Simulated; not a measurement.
# ReO3I, LDA: a self-consistent calculation at fixed positions

Program: an electronic-structure code (development build), plane waves with its own PAW datasets. The system is an isolated atom, molecule or cluster in a periodic box.

## Input

Lengths are in Å, energies in eV and positions fractional. Keys for the starting density, mixing and convergence are left out.

```yaml
crystal:
  lattice:
    - [17.536234, 0.0, 0.0]
    - [0.0, 17.536234, 0.0]
    - [0.0, 0.0, 17.536234]
  atoms:
    - { symbol: Re, position: [0.5, 0.5, 0.5], spin: 2 }
    - { symbol: O, position: [0.609742761, 0.5, 0.5] }
    - { symbol: O, position: [0.5, 0.609742761, 0.5] }
    - { symbol: O, position: [0.390257239, 0.5, 0.5] }
    - { symbol: I, position: [0.5, 0.328860041, 0.5] }
kpoints:
  mp_grid: { grid: [1, 1, 1], shift: [0.0, 0.0, 0.0] }
magnetization:
  spin_polarized: true
scf:
  occupations: { method: fermi_dirac }
hamiltonian:
  pseudopotentials: { kind: paw }
  xc: lda
basis:
  ecutwfc: 420
```

## Result

- Free energy: -19618.6324 eV per cell, -3923.7265 eV per atom (its zero depends on the PAW datasets)
- Energy extrapolated to zero smearing: -19618.5583 eV per cell
- Valence electrons: 50
- k-points at the start of the run: 1
- Spin: collinear
- Total spin moment of the cell: about 0.1 μB

Electrons near each atom are the smooth valence density's integral over a sphere (radii in Å: Re 1.40, O 0.95, I 1.40). The spheres may overlap, only waves up to 11 Å⁻¹ are summed, and the values aren't ionic charges. The spin moments are the program's own, from other spheres that don't overlap.

| Atom | Electrons | Spin moment, μB |
|---|---|---|
| Re 1 | 13.62 | 0.52 |
| O 2 | 5.41 | -0.21 |
| O 3 | 5.36 | -0.36 |
| O 4 | 5.41 | -0.21 |
| I 5 | 14.93 | -0.24 |

Long-wave Fourier components of the smooth valence density, as its integral over the cell times exp(-iG·r), in electrons:

| h k l | d, Å | Re | Im |
|---|---|---|---|
| 0 0 1 | 17.536 | -49.2 | 0.00 |
| 0 1 0 | 17.536 | -39.1 | -10.7 |
| 1 0 0 | 17.536 | -46.3 | 0.00 |
| 0 1 1 | 12.400 | 38.5 | 10.5 |
| 0 1 -1 | 12.400 | 38.5 | 10.5 |
| 1 0 1 | 12.400 | 45.6 | 0.00 |
| 1 0 -1 | 12.400 | 45.6 | 0.00 |
| 1 1 0 | 12.400 | 35.7 | 10.5 |
| 1 -1 0 | 12.400 | 35.7 | -10.5 |
| 1 1 1 | 10.124 | -35.1 | -10.3 |
| 1 1 -1 | 10.124 | -35.1 | -10.3 |
| 1 -1 1 | 10.124 | -35.1 | 10.3 |
| 1 -1 -1 | 10.124 | -35.1 | 10.3 |
| 0 0 2 | 8.768 | 46.9 | 0.00 |

This state isn't known to be the ground state.
